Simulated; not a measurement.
# Sn7GeLi8Mg8Pd8, a composed functional: a self-consistent calculation at fixed positions

Program: an electronic-structure code (development build), plane waves with its own PAW datasets. The cell is a crystal's, with a point defect. It was generated, and needn't be a real material.

## Input

Lengths are in Å, energies in eV and positions fractional. Keys for the starting density, mixing and convergence are left out.

```yaml
crystal:
  lattice:
    - [-0.121012, 6.4404, 6.299693]
    - [9.471704, -0.083754, 3.052083]
    - [6.399266, -0.062148, -6.358556]
  atoms:
    - { symbol: Sn, position: [0.995903, 0.992706, 0.999848] }
    - { symbol: Sn, position: [0.496833, 0.973566, 0.016043] }
    - { symbol: Sn, position: [0.022655, 0.012596, 0.468125] }
    - { symbol: Ge, position: [0.00073, 0.501383, 0.245606] }
    - { symbol: Sn, position: [0.502938, 0.023928, 0.486307] }
    - { symbol: Sn, position: [0.533769, 0.493502, 0.269279] }
    - { symbol: Sn, position: [0.995864, 0.502979, 0.742008] }
    - { symbol: Sn, position: [0.499936, 0.518353, 0.757063] }
    - { symbol: Li, position: [0.748334, 0.369928, 0.183587] }
    - { symbol: Li, position: [0.251902, 0.395944, 0.184585] }
    - { symbol: Li, position: [0.717056, 0.401364, 0.640901] }
    - { symbol: Li, position: [0.751919, 0.875225, 0.425137] }
    - { symbol: Li, position: [0.250982, 0.373625, 0.671823] }
    - { symbol: Li, position: [0.257854, 0.863743, 0.441651] }
    - { symbol: Li, position: [0.765532, 0.8461, 0.970052] }
    - { symbol: Li, position: [0.224277, 0.886373, 0.908056] }
    - { symbol: Mg, position: [0.495929, 0.250433, 0.119066] }
    - { symbol: Mg, position: [0.02067, 0.224544, 0.153317] }
    - { symbol: Mg, position: [0.485205, 0.2488, 0.614483] }
    - { symbol: Mg, position: [0.471741, 0.774857, 0.339209] }
    - { symbol: Mg, position: [0.0122, 0.267701, 0.623009] }
    - { symbol: Mg, position: [0.978755, 0.783735, 0.345511] }
    - { symbol: Mg, position: [0.482009, 0.768213, 0.84503] }
    - { symbol: Mg, position: [0.988027, 0.746993, 0.852423] }
    - { symbol: Pd, position: [0.239533, 0.128475, 0.072468] }
    - { symbol: Pd, position: [0.771293, 0.095701, 0.067325] }
    - { symbol: Pd, position: [0.231732, 0.129294, 0.528809] }
    - { symbol: Pd, position: [0.256702, 0.625938, 0.297894] }
    - { symbol: Pd, position: [0.744013, 0.150258, 0.551624] }
    - { symbol: Pd, position: [0.765272, 0.622448, 0.318315] }
    - { symbol: Pd, position: [0.266034, 0.61163, 0.798871] }
    - { symbol: Pd, position: [0.758453, 0.622934, 0.805827] }
kpoints:
  mp_grid: { grid: [3, 3, 3], shift: [0.0, 0.0, 0.0] }
magnetization:
  spin_polarized: false
scf:
  occupations: { method: fermi_dirac, width: 0.0693 }
  lower_state_search: "off"
hamiltonian:
  pseudopotentials: { kind: paw }
  xc: { exchange: r2scan, correlation: pbesol }
basis:
  ecutwfc: 500
```

## Result

- Free energy: -119678.5606 eV per cell, -3739.9550 eV per atom (its zero depends on the PAW datasets)
- Energy extrapolated to zero smearing: -119678.4971 eV per cell
- Valence electrons: 360
- k-points at the start of the run: 14
- Spin: not polarised

Electrons near each atom are the smooth valence density's integral over a sphere (radii in Å: Sn 1.40, Ge 1.40, Li 1.40, Mg 1.40, Pd 1.40). The spheres may overlap, only waves up to 11 Å⁻¹ are summed, and the values aren't ionic charges.

| Atom | Electrons |
|---|---|
| Sn 1 | 12.48 |
| Sn 2 | 12.44 |
| Sn 3 | 12.61 |
| Ge 4 | 12.95 |
| Sn 5 | 12.43 |
| Sn 6 | 12.50 |
| Sn 7 | 12.44 |
| Sn 8 | 12.51 |
| Li 9 | 2.95 |
| Li 10 | 2.89 |
| Li 11 | 2.96 |
| Li 12 | 2.91 |
| Li 13 | 2.83 |
| Li 14 | 3.13 |
| Li 15 | 2.94 |
| Li 16 | 2.88 |
| Mg 17 | 9.01 |
| Mg 18 | 9.26 |
| Mg 19 | 9.04 |
| Mg 20 | 9.11 |
| Mg 21 | 9.05 |
| Mg 22 | 9.30 |
| Mg 23 | 9.06 |
| Mg 24 | 9.01 |
| Pd 25 | 17.52 |
| Pd 26 | 17.57 |
| Pd 27 | 17.67 |
| Pd 28 | 17.42 |
| Pd 29 | 17.50 |
| Pd 30 | 17.56 |
| Pd 31 | 17.56 |
| Pd 32 | 17.44 |

Long-wave Fourier components of the smooth valence density, as its integral over the cell times exp(-iG·r), in electrons:

| h k l | d, Å | Re | Im |
|---|---|---|---|
| 1 0 -1 | 7.667 | 2.26 | 5.81 |
| 0 1 1 | 7.650 | -0.49 | -2.41 |
| 0 1 0 | 7.327 | 1.37 | 0.46 |
| 1 1 0 | 7.248 | -0.92 | -6.78 |
| 1 0 0 | 6.435 | 5.31 | -2.33 |
| 1 -1 -1 | 5.925 | 8.20 | 12.6 |
| 0 0 1 | 5.837 | -5.60 | -12.7 |
| 0 2 1 | 4.875 | 8.96 | 1.16 |
| 1 1 -1 | 4.834 | 1.18 | 4.33 |
| 1 -1 -2 | 4.510 | -1.45 | -13.7 |
| 1 2 0 | 4.420 | 1.75 | -1.72 |
| 2 0 -1 | 4.345 | 5.91 | 8.45 |
| 1 1 1 | 4.304 | -2.28 | 4.81 |
| 2 1 -1 | 4.264 | -1.20 | 9.25 |

This state isn't known to be the ground state.
